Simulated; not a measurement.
# LuC, r2SCAN: a self-consistent calculation at fixed positions

Program: an electronic-structure code (development build), plane waves with its own PAW datasets. The cell is a known structure type with other elements put in, then strained and with its atoms displaced. It was generated, and needn't be a real material.

## Input

Lengths are in Å, energies in eV and positions fractional. Keys for the starting density, mixing and convergence are left out.

```yaml
crystal:
  lattice:
    - [0.023855, 2.304315, 2.366501]
    - [2.446717, -0.04719, 2.437547]
    - [2.450128, 2.378771, -0.050601]
  atoms:
    - { symbol: Lu, position: [0.935937, 0.028387, 0.95874] }
    - { symbol: C, position: [0.577246, 0.542747, 0.404362] }
kpoints:
  mp_grid: { grid: [7, 6, 6], shift: [0.5, 0.5, 0.5] }
magnetization:
  spin_polarized: false
scf:
  occupations: { method: fermi_dirac, width: 0.0239 }
  lower_state_search: "off"
hamiltonian:
  pseudopotentials: { kind: paw }
  xc: r2scan
basis:
  ecutwfc: 500
```

## Result

- Free energy: -14995.2271 eV per cell, -7497.6135 eV per atom (its zero depends on the PAW datasets)
- Energy extrapolated to zero smearing: -14995.2255 eV per cell
- Valence electrons: 29
- k-points at the start of the run: 126
- Spin: not polarised

Electrons near each atom are the smooth valence density's integral over a sphere (radii in Å: Lu 1.40, C 1.06). The spheres may overlap, only waves up to 11 Å⁻¹ are summed, and the values aren't ionic charges.

| Atom | Electrons |
|---|---|
| Lu 1 | 23.33 |
| C 2 | 3.80 |

Long-wave Fourier components of the smooth valence density, as its integral over the cell times exp(-iG·r), in electrons:

| h k l | d, Å | Re | Im |
|---|---|---|---|
| 0 0 1 | 2.832 | 14.2 | 2.97 |
| 0 1 0 | 2.826 | 14.2 | -2.34 |
| 1 1 1 | 2.752 | 12.3 | 7.96 |
| 1 0 0 | 2.716 | 13.0 | 7.40 |
| 0 1 1 | 2.436 | 16.7 | 1.82 |
| 1 1 0 | 2.425 | 15.8 | 1.97 |
| 1 0 1 | 2.363 | 13.3 | 9.13 |
| 0 1 -1 | 1.737 | 10.1 | -5.05 |
| 1 2 1 | 1.726 | 10.7 | 2.84 |
| 1 0 -1 | 1.711 | 10.6 | 0.83 |
| 1 1 2 | 1.706 | 8.27 | 7.30 |
| 1 -1 0 | 1.686 | 9.19 | 5.45 |
| 2 1 1 | 1.651 | 6.78 | 7.24 |
| 1 2 0 | 1.482 | 8.24 | 0.72 |

This state isn't known to be the ground state.
